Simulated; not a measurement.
# Pb2Pd4Pr4, PBE +U: a self-consistent calculation at fixed positions

Program: an electronic-structure code (development build), plane waves with its own PAW datasets. The cell matches entry 1532872 of the Crystallography Open Database, at 0.996 times its volume per atom.

## Input

Lengths are in Å, energies in eV and positions fractional. Keys for the starting density, mixing and convergence are left out.

```yaml
crystal:
  lattice:
    - [7.86734569, 0.0, 0.0]
    - [0.0, 7.86734569, 0.0]
    - [0.0, 0.0, 3.83125503]
  atoms:
    - { symbol: Pb, position: [0.0, 0.0, 0.0] }
    - { symbol: Pb, position: [0.5, 0.5, 0.0] }
    - { symbol: Pd, position: [0.377, 0.877, 0.0], spin: 1.0 }
    - { symbol: Pd, position: [0.123, 0.377, 0.0], spin: 1.0 }
    - { symbol: Pd, position: [0.623, 0.123, 0.0], spin: 1.0 }
    - { symbol: Pd, position: [0.877, 0.623, 0.0], spin: 1.0 }
    - { symbol: Pr, position: [0.1763, 0.6763, 0.5], spin: 2.0 }
    - { symbol: Pr, position: [0.3237, 0.1763, 0.5], spin: 2.0 }
    - { symbol: Pr, position: [0.8237, 0.3237, 0.5], spin: 2.0 }
    - { symbol: Pr, position: [0.6763, 0.8237, 0.5], spin: 2.0 }
kpoints:
  mp_grid: { grid: [3, 3, 5], shift: [0.5, 0.5, 0.0] }
magnetization:
  spin_polarized: true
scf:
  occupations: { method: fermi_dirac, width: 0.0116 }
hamiltonian:
  pseudopotentials: { kind: paw }
  xc: pbe
  hubbard:
    projectors: all-electron-ortho-atomic
    sites: [{ species: Pr, l: f, u_eff: 6.09 }]
basis:
  ecutwfc: 420
```

## Result

- Free energy: -79447.2313 eV per cell, -7944.7231 eV per atom (its zero depends on the PAW datasets)
- Energy extrapolated to zero smearing: -79447.2292 eV per cell
- Valence electrons: 152
- k-points at the start of the run: 9
- Spin: collinear
- Total spin moment of the cell: about 8.6 μB

Electrons near each atom are the smooth valence density's integral over a sphere (radii in Å: Pb 1.40, Pd 1.40, Pr 1.40). The spheres may overlap, only waves up to 11 Å⁻¹ are summed, and the values aren't ionic charges. The spin moments are the program's own, from other spheres that don't overlap.

| Atom | Electrons | Spin moment, μB |
|---|---|---|
| Pb 1 | 12.11 | 0.00 |
| Pb 2 | 12.11 | 0.00 |
| Pd 3 | 17.38 | 0.00 |
| Pd 4 | 17.38 | 0.00 |
| Pd 5 | 17.38 | 0.00 |
| Pd 6 | 17.38 | 0.00 |
| Pr 7 | 10.42 | 2.02 |
| Pr 8 | 10.42 | 2.02 |
| Pr 9 | 10.42 | 2.02 |
| Pr 10 | 10.42 | 2.02 |

Long-wave Fourier components of the smooth valence density, as its integral over the cell times exp(-iG·r), in electrons:

| h k l | d, Å | Re | Im |
|---|---|---|---|
| 1 1 0 | 5.563 | -17.3 | 0.00 |
| 1 -1 0 | 5.563 | -17.3 | 0.00 |
| 0 2 0 | 3.934 | 2.10 | 0.00 |
| 2 0 0 | 3.934 | 2.10 | 0.00 |
| 0 0 1 | 3.831 | 43.7 | 0.00 |
| 1 2 0 | 3.518 | 17.0 | 0.00 |
| 1 -2 0 | 3.518 | -17.0 | 0.00 |
| 2 1 0 | 3.518 | -17.0 | 0.00 |
| 2 -1 0 | 3.518 | 17.0 | 0.00 |
| 1 1 1 | 3.155 | -4.37 | 0.00 |
| 1 1 -1 | 3.155 | -4.37 | 0.00 |
| 1 -1 1 | 3.155 | -4.37 | 0.00 |
| 1 -1 -1 | 3.155 | -4.37 | 0.00 |
| 2 2 0 | 2.781 | 21.0 | 0.00 |

This state isn't known to be the ground state. An open f shell has many self-consistent states, and a run often ends in a higher one.
